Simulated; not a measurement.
# HGeGaSr, a composed functional: a self-consistent calculation at fixed positions

Program: an electronic-structure code (development build), plane waves with its own PAW datasets. The cell is a known structure type with other elements put in, then strained and with its atoms displaced. It was generated, and needn't be a real material.

## Input

Lengths are in Å, energies in eV and positions fractional. Keys for the starting density, mixing and convergence are left out.

```yaml
crystal:
  lattice:
    - [2.189206, 3.834435, -0.074409]
    - [-2.240672, 3.864149, -0.045899]
    - [-0.032298, -0.07869, 4.809577]
  atoms:
    - { symbol: H, position: [0.654385, 0.670143, 0.969676] }
    - { symbol: Ge, position: [0.330386, 0.336781, 0.440201] }
    - { symbol: Ga, position: [0.653431, 0.662128, 0.616161] }
    - { symbol: Sr, position: [0.997294, 0.013109, 0.997674] }
kpoints:
  mp_grid: { grid: [5, 5, 4], shift: [0.5, 0.0, 0.0] }
magnetization:
  spin_polarized: false
scf:
  occupations: { method: fermi_dirac }
  lower_state_search: "off"
hamiltonian:
  pseudopotentials: { kind: paw }
  xc: { exchange: rpw86, correlation: pbe }
basis:
  ecutwfc: 420
```

## Result

- Free energy: -11739.3562 eV per cell, -2934.8391 eV per atom (its zero depends on the PAW datasets)
- Energy extrapolated to zero smearing: -11739.3554 eV per cell
- Valence electrons: 38
- k-points at the start of the run: 51
- Spin: not polarised

Electrons near each atom are the smooth valence density's integral over a sphere (radii in Å: H 0.66, Ge 1.40, Ga 1.40, Sr 1.40). The spheres may overlap, only waves up to 11 Å⁻¹ are summed, and the values aren't ionic charges.

| Atom | Electrons |
|---|---|
| H 1 | 0.68 |
| Ge 2 | 12.88 |
| Ga 3 | 12.13 |
| Sr 4 | 8.06 |

Long-wave Fourier components of the smooth valence density, as its integral over the cell times exp(-iG·r), in electrons:

| h k l | d, Å | Re | Im |
|---|---|---|---|
| 0 0 1 | 4.807 | -11.5 | 3.26 |
| 0 1 0 | 3.862 | -5.63 | -0.50 |
| 1 1 0 | 3.848 | -4.12 | -0.92 |
| 1 0 0 | 3.816 | -5.76 | -0.48 |
| 1 1 -1 | 3.052 | 2.76 | -1.95 |
| 1 0 -1 | 3.030 | 20.8 | 4.73 |
| 0 1 -1 | 3.017 | 20.9 | 3.49 |
| 0 1 1 | 3.004 | 4.13 | 0.86 |
| 1 1 1 | 2.958 | 20.0 | -3.12 |
| 1 0 1 | 2.950 | 4.09 | 1.22 |
| 0 0 2 | 2.404 | 10.9 | -1.90 |
| 1 2 0 | 2.233 | 18.8 | 0.45 |
| 1 -1 0 | 2.215 | 18.8 | 1.07 |
| 2 1 0 | 2.207 | 18.6 | 1.50 |

This state isn't known to be the ground state.
